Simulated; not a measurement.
# Tl2I4O4, r2SCAN: a self-consistent calculation at fixed positions

Program: an electronic-structure code (development build), plane waves with its own PAW datasets. The cell is a known structure type with other elements put in, then strained and with its atoms displaced. It was generated, and needn't be a real material.

## Input

Lengths are in Å, energies in eV and positions fractional. Keys for the starting density, mixing and convergence are left out.

```yaml
crystal:
  lattice:
    - [0.119044, 7.678903, 0.03599]
    - [6.944571, 0.108678, 0.043432]
    - [3.496575, 3.867137, -5.652119]
  atoms:
    - { symbol: Tl, position: [0.382667, 0.174073, 0.742537] }
    - { symbol: Tl, position: [0.667205, 0.88065, 0.207192] }
    - { symbol: I, position: [0.511095, 0.504824, 0.969819] }
    - { symbol: I, position: [0.009256, 0.521867, 0.000517] }
    - { symbol: O, position: [0.852358, 0.316433, 0.391724] }
    - { symbol: O, position: [0.254705, 0.320257, 0.391292] }
    - { symbol: O, position: [0.175109, 0.714659, 0.606347] }
    - { symbol: O, position: [0.76488, 0.705072, 0.57366] }
    - { symbol: I, position: [0.008615, 0.021688, 0.470384] }
    - { symbol: I, position: [0.98606, 0.484342, 0.456337] }
kpoints:
  mp_grid: { grid: [3, 3, 3], shift: [0.5, 0.5, 0.0] }
magnetization:
  spin_polarized: false
scf:
  occupations: { method: fermi_dirac }
  lower_state_search: "off"
hamiltonian:
  pseudopotentials: { kind: paw }
  xc: r2scan
basis:
  ecutwfc: 500
```

## Result

- Free energy: -55291.7818 eV per cell, -5529.1782 eV per atom (its zero depends on the PAW datasets)
- Energy extrapolated to zero smearing: -55291.7275 eV per cell
- Valence electrons: 118
- k-points at the start of the run: 14
- Spin: not polarised

Electrons near each atom are the smooth valence density's integral over a sphere (radii in Å: Tl 1.40, I 1.40, O 0.95). The spheres may overlap, only waves up to 11 Å⁻¹ are summed, and the values aren't ionic charges.

| Atom | Electrons |
|---|---|
| Tl 1 | 11.06 |
| Tl 2 | 11.06 |
| I 3 | 14.94 |
| I 4 | 15.01 |
| O 5 | 5.67 |
| O 6 | 5.46 |
| O 7 | 5.41 |
| O 8 | 5.46 |
| I 9 | 14.85 |
| I 10 | 15.07 |

Long-wave Fourier components of the smooth valence density, as its integral over the cell times exp(-iG·r), in electrons:

| h k l | d, Å | Re | Im |
|---|---|---|---|
| 1 0 0 | 6.391 | 22.3 | 2.15 |
| 1 0 1 | 6.337 | -18.1 | -10.0 |
| 0 1 0 | 5.959 | -23.8 | -2.34 |
| 0 1 1 | 5.895 | -17.9 | 4.12 |
| 0 0 1 | 5.691 | -14.9 | -4.44 |
| 1 1 1 | 5.230 | -3.94 | 12.2 |
| 1 -1 0 | 5.071 | 4.39 | -0.24 |
| 1 1 0 | 3.881 | -19.0 | 2.43 |
| 2 0 1 | 3.838 | 1.60 | -5.88 |
| 1 1 2 | 3.822 | 20.9 | -2.38 |
| 1 -1 1 | 3.792 | 19.6 | 2.98 |
| 1 -1 -1 | 3.780 | -19.9 | -2.54 |
| 0 2 1 | 3.471 | 33.9 | -10.7 |
| 1 0 -1 | 3.414 | -37.7 | 11.1 |

This state isn't known to be the ground state.
